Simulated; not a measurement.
# Cd4Au4Nd4, PBE: a self-consistent calculation at fixed positions

Program: an electronic-structure code (development build), plane waves with its own PAW datasets. The cell is a known structure type with other elements put in, at an estimated volume. It was generated, and needn't be a real material.

## Input

Lengths are in Å, energies in eV and positions fractional. Keys for the starting density, mixing and convergence are left out.

```yaml
crystal:
  lattice:
    - [7.499418, 0.0, 0.0]
    - [0.0, 4.474527, 0.0]
    - [0.0, 0.0, 8.724826]
  atoms:
    - { symbol: Cd, position: [0.1453, 0.25, 0.062] }
    - { symbol: Cd, position: [0.3547, 0.75, 0.562] }
    - { symbol: Cd, position: [0.6453, 0.25, 0.438] }
    - { symbol: Cd, position: [0.8547, 0.75, 0.938] }
    - { symbol: Au, position: [0.26111, 0.25, 0.37497] }
    - { symbol: Au, position: [0.23889, 0.75, 0.87497] }
    - { symbol: Au, position: [0.76111, 0.25, 0.12503] }
    - { symbol: Au, position: [0.73889, 0.75, 0.62503] }
    - { symbol: Nd, position: [0.03654, 0.25, 0.68344] }
    - { symbol: Nd, position: [0.46346, 0.75, 0.18344] }
    - { symbol: Nd, position: [0.53654, 0.25, 0.81656] }
    - { symbol: Nd, position: [0.96346, 0.75, 0.31656] }
kpoints:
  mp_grid: { grid: [3, 4, 2], shift: [0.0, 0.5, 0.5] }
magnetization:
  spin_polarized: false
scf:
  occupations: { method: fermi_dirac }
  lower_state_search: "off"
hamiltonian:
  pseudopotentials: { kind: paw }
  xc: pbe
basis:
  ecutwfc: 420
```

## Result

- Free energy: -114939.9149 eV per cell, -9578.3262 eV per atom (its zero depends on the PAW datasets)
- Energy extrapolated to zero smearing: -114938.6133 eV per cell
- Valence electrons: 212
- k-points at the start of the run: 4
- Spin: not polarised

Electrons near each atom are the smooth valence density's integral over a sphere (radii in Å: Cd 1.40, Au 1.40, Nd 1.40). The spheres may overlap, only waves up to 11 Å⁻¹ are summed, and the values aren't ionic charges.

| Atom | Electrons |
|---|---|
| Cd 1 | 18.82 |
| Cd 2 | 18.82 |
| Cd 3 | 18.82 |
| Cd 4 | 18.82 |
| Au 5 | 17.89 |
| Au 6 | 17.89 |
| Au 7 | 17.89 |
| Au 8 | 17.89 |
| Nd 9 | 11.49 |
| Nd 10 | 11.49 |
| Nd 11 | 11.49 |
| Nd 12 | 11.49 |

Long-wave Fourier components of the smooth valence density, as the integral over the cell of the density times exp(-iG·r), in electrons:

| h k l | d, Å | Re | Im |
|---|---|---|---|
| 1 0 1 | 5.687 | 25.9 | 0.00 |
| 1 0 -1 | 5.687 | 25.9 | 0.00 |
| 0 0 2 | 4.362 | 21.3 | 0.00 |
| 0 1 1 | 3.982 | -32.6 | 0.00 |
| 0 1 -1 | 3.982 | 32.6 | 0.00 |
| 1 0 2 | 3.771 | 15.7 | 0.00 |
| 1 0 -2 | 3.771 | -15.7 | 0.00 |
| 2 0 0 | 3.750 | -40.6 | 0.00 |
| 1 1 1 | 3.517 | -3.16 | 0.00 |
| 1 1 -1 | 3.517 | -3.16 | 0.00 |
| 1 -1 1 | 3.517 | 3.16 | 0.00 |
| 1 -1 -1 | 3.517 | 3.16 | 0.00 |
| 2 0 1 | 3.445 | -4.03 | 0.00 |
| 2 0 -1 | 3.445 | 4.03 | 0.00 |

This state isn't known to be the ground state. Spin polarisation was switched off, and a magnetic state may lie much lower.
